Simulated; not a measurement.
# O4B4H2Li2, PBEsol: a self-consistent calculation at fixed positions

Program: an electronic-structure code (development build), plane waves with its own PAW datasets. The cell is a known structure type with other elements put in, at an estimated volume. It was generated, and needn't be a real material.

## Input

Lengths are in Å, energies in eV and positions fractional. Keys for the starting density, mixing and convergence are left out.

```yaml
crystal:
  lattice:
    - [3.335015, 0.0, 0.0]
    - [0.966427, 4.827742, 0.0]
    - [0.440208, 1.653136, 7.265544]
  atoms:
    - { symbol: O, position: [0.89721, 0.81525, 0.71909] }
    - { symbol: O, position: [0.10279, 0.18475, 0.28091] }
    - { symbol: O, position: [0.59625, 0.27147, 0.64509] }
    - { symbol: O, position: [0.40375, 0.72853, 0.35491] }
    - { symbol: B, position: [0.7996, 0.06094, 0.75257] }
    - { symbol: B, position: [0.2004, 0.93906, 0.24743] }
    - { symbol: B, position: [0.9194, 0.10644, 0.93227] }
    - { symbol: B, position: [0.0806, 0.89356, 0.06773] }
    - { symbol: H, position: [0.860289, 0.321404, 0.94742] }
    - { symbol: H, position: [0.139711, 0.678596, 0.05258] }
    - { symbol: Li, position: [0.4499, 0.6788, 0.6228] }
    - { symbol: Li, position: [0.5501, 0.3212, 0.3772] }
kpoints:
  mp_grid: { grid: [6, 4, 3], shift: [0.0, 0.0, 0.0] }
magnetization:
  spin_polarized: false
scf:
  occupations: { method: gaussian, width: 0.091 }
  lower_state_search: "off"
hamiltonian:
  pseudopotentials: { kind: paw }
  xc: pbesol
basis:
  ecutwfc: 420
```

## Result

- Free energy: -3286.2029 eV per cell, -273.8502 eV per atom (its zero depends on the PAW datasets)
- Energy extrapolated to zero smearing: -3286.1886 eV per cell
- Valence electrons: 44
- k-points at the start of the run: 38
- Spin: not polarised

Electrons near each atom are the smooth valence density's integral over a sphere (radii in Å: O 0.95, B 1.15, H 0.66, Li 1.40). The spheres may overlap, only waves up to 11 Å⁻¹ are summed, and the values aren't ionic charges.

| Atom | Electrons |
|---|---|
| O 1 | 5.86 |
| O 2 | 5.86 |
| O 3 | 5.87 |
| O 4 | 5.87 |
| B 5 | 5.83 |
| B 6 | 5.83 |
| B 7 | 3.89 |
| B 8 | 3.89 |
| H 9 | 0.88 |
| H 10 | 0.88 |
| Li 11 | 3.49 |
| Li 12 | 3.49 |

Long-wave Fourier components of the smooth valence density, as its integral over the cell times exp(-iG·r), in electrons:

| h k l | d, Å | Re | Im |
|---|---|---|---|
| 0 0 1 | 7.266 | -6.42 | 0.00 |
| 0 1 0 | 4.707 | 7.16 | 0.00 |
| 0 1 1 | 4.424 | 2.76 | 0.00 |
| 0 0 2 | 3.633 | -11.2 | 0.00 |
| 0 1 -1 | 3.603 | 4.50 | 0.00 |
| 1 0 0 | 3.270 | 0.88 | 0.00 |
| 0 1 2 | 3.245 | -4.56 | 0.00 |
| 1 0 1 | 2.998 | -3.02 | 0.00 |
| 1 0 -1 | 2.965 | 20.7 | 0.00 |
| 1 1 0 | 2.959 | 11.6 | 0.00 |
| 1 1 1 | 2.900 | -14.9 | 0.00 |
| 0 1 -2 | 2.610 | -3.67 | 0.00 |
| 1 1 -1 | 2.605 | 9.80 | 0.00 |
| 1 1 2 | 2.488 | 7.91 | 0.00 |

This state isn't known to be the ground state.
